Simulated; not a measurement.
# Dy2N2, PBE +U: a self-consistent calculation at fixed positions

Program: an electronic-structure code (development build), plane waves with its own PAW datasets. The cell is strained, with displaced atoms. It was generated, and needn't be a real material.

## Input

Lengths are in Å, energies in eV and positions fractional. Keys for the starting density, mixing and convergence are left out.

```yaml
crystal:
  lattice:
    - [-2.466138, -0.036975, 2.517167]
    - [2.480306, -0.021797, 2.531335]
    - [0.015178, 4.987475, -0.058771]
  atoms:
    - { symbol: Dy, position: [0.001585, 0.00968, 0.976852], spin: 5.0 }
    - { symbol: Dy, position: [0.51677, 0.49724, 0.517947], spin: 5.0 }
    - { symbol: "N", position: [0.041952, 0.981067, 0.45069] }
    - { symbol: "N", position: [0.494235, 0.465915, 0.981265] }
kpoints:
  mp_grid: { grid: [5, 5, 4], shift: [0.5, 0.5, 0.0] }
magnetization:
  spin_polarized: true
scf:
  occupations: { method: fermi_dirac }
hamiltonian:
  pseudopotentials: { kind: paw }
  xc: pbe
  hubbard:
    projectors: all-electron-ortho-atomic
    sites: [{ species: Dy, l: f, u_eff: 5.89 }]
basis:
  ecutwfc: 420
```

## Result

- Free energy: -21983.5313 eV per cell, -5495.8828 eV per atom (its zero depends on the PAW datasets)
- Energy extrapolated to zero smearing: -21983.5311 eV per cell
- Valence electrons: 50
- k-points at the start of the run: 51
- Spin: collinear
- Total spin moment of the cell: about 10.0 μB

Electrons near each atom are the smooth valence density's integral over a sphere (radii in Å: Dy 1.40, N 1.02). The spheres may overlap, only waves up to 11 Å⁻¹ are summed, and the values aren't ionic charges. The spin moments are the program's own, from other spheres that don't overlap.

| Atom | Electrons | Spin moment, μB |
|---|---|---|
| Dy 1 | 17.85 | 4.95 |
| Dy 2 | 17.84 | 4.94 |
| N 3 | 4.77 | -0.07 |
| N 4 | 4.81 | -0.07 |

Long-wave Fourier components of the smooth valence density, as its integral over the cell times exp(-iG·r), in electrons:

| h k l | d, Å | Re | Im |
|---|---|---|---|
| 0 0 1 | 4.986 | 0.11 | 3.35 |
| 0 1 0 | 3.543 | 0.03 | -1.47 |
| 1 0 0 | 3.523 | -0.06 | 0.13 |
| 1 0 -1 | 2.906 | 18.1 | 0.34 |
| 0 1 -1 | 2.905 | 17.3 | -0.60 |
| 0 1 1 | 2.872 | 17.9 | -2.66 |
| 1 0 1 | 2.849 | 17.0 | -1.66 |
| 1 1 0 | 2.524 | 27.5 | -1.40 |
| 0 0 2 | 2.493 | 26.0 | 3.11 |
| 1 -1 0 | 2.473 | 26.8 | -2.39 |
| 1 1 -1 | 2.273 | 0.01 | -0.92 |
| 1 1 1 | 2.231 | 0.04 | 3.19 |
| 1 -1 -1 | 2.221 | 0.43 | -0.01 |
| 1 -1 1 | 2.210 | 0.09 | 4.17 |

This state isn't known to be the ground state. An open f shell has many self-consistent states, and a run often ends in a higher one.
